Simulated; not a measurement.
# Fe3Y, PBE +U: a self-consistent calculation at fixed positions

Program: an electronic-structure code (development build), plane waves with its own PAW datasets. The cell is a known structure type with other elements put in, at an estimated volume. It was generated, and needn't be a real material.

## Input

Lengths are in Å, energies in eV and positions fractional. Keys for the starting density, mixing and convergence are left out.

```yaml
crystal:
  lattice:
    - [3.980639, 0.0, 0.0]
    - [0.0, 3.980639, 0.0]
    - [0.0, 0.0, 3.980639]
  atoms:
    - { symbol: Fe, position: [0.0, 0.5, 0.5], spin: 4.0 }
    - { symbol: Fe, position: [0.5, 0.0, 0.5], spin: -4.0 }
    - { symbol: Fe, position: [0.5, 0.5, 0.0], spin: -4.0 }
    - { symbol: "Y", position: [0.0, 0.0, 0.0] }
kpoints:
  mp_grid: { grid: [5, 5, 5], shift: [0.5, 0.5, 0.5] }
magnetization:
  spin_polarized: true
scf:
  occupations: { method: fermi_dirac }
hamiltonian:
  pseudopotentials: { kind: paw }
  xc: pbe
  hubbard:
    sites: [{ species: Fe, l: d, u_eff: 5.77 }]
    projectors: all-electron-ortho-atomic
basis:
  ecutwfc: 420
```

## Result

- Free energy: -17280.6108 eV per cell, -4320.1527 eV per atom (its zero depends on the PAW datasets)
- Energy extrapolated to zero smearing: -17280.5766 eV per cell
- Valence electrons: 59
- k-points at the start of the run: 63 (the crystal's symmetry wasn't imposed)
- Spin: collinear
- Total spin moment of the cell: about -2.6 μB

Electrons near each atom are the smooth valence density's integral over a sphere (radii in Å: Fe 1.40, Y 1.40). The spheres may overlap, only waves up to 11 Å⁻¹ are summed, and the values aren't ionic charges. The spin moments are the program's own, from other spheres that don't overlap.

| Atom | Electrons | Spin moment, μB |
|---|---|---|
| Fe 1 | 15.52 | 2.84 |
| Fe 2 | 15.52 | -2.80 |
| Fe 3 | 15.52 | -2.80 |
| Y 4 | 9.22 | 0.10 |

Long-wave Fourier components of the smooth valence density, as the integral over the cell of the density times exp(-iG·r), in electrons:

| h k l | d, Å | Re | Im |
|---|---|---|---|
| 0 0 1 | 3.981 | -6.05 | 0.00 |
| 0 1 0 | 3.981 | -6.05 | 0.00 |
| 1 0 0 | 3.981 | -6.07 | 0.00 |
| 0 1 1 | 2.815 | -6.16 | 0.00 |
| 0 1 -1 | 2.815 | -6.18 | 0.00 |
| 1 0 1 | 2.815 | -6.17 | 0.00 |
| 1 0 -1 | 2.815 | -6.19 | 0.00 |
| 1 1 0 | 2.815 | -6.17 | 0.00 |
| 1 -1 0 | 2.815 | -6.19 | 0.00 |
| 1 1 1 | 2.298 | 32.2 | 0.00 |
| 1 1 -1 | 2.298 | 32.3 | 0.00 |
| 1 -1 1 | 2.298 | 32.3 | 0.00 |
| 1 -1 -1 | 2.298 | 32.3 | 0.00 |
| 0 0 2 | 1.990 | 28.0 | 0.00 |

This state isn't known to be the ground state.
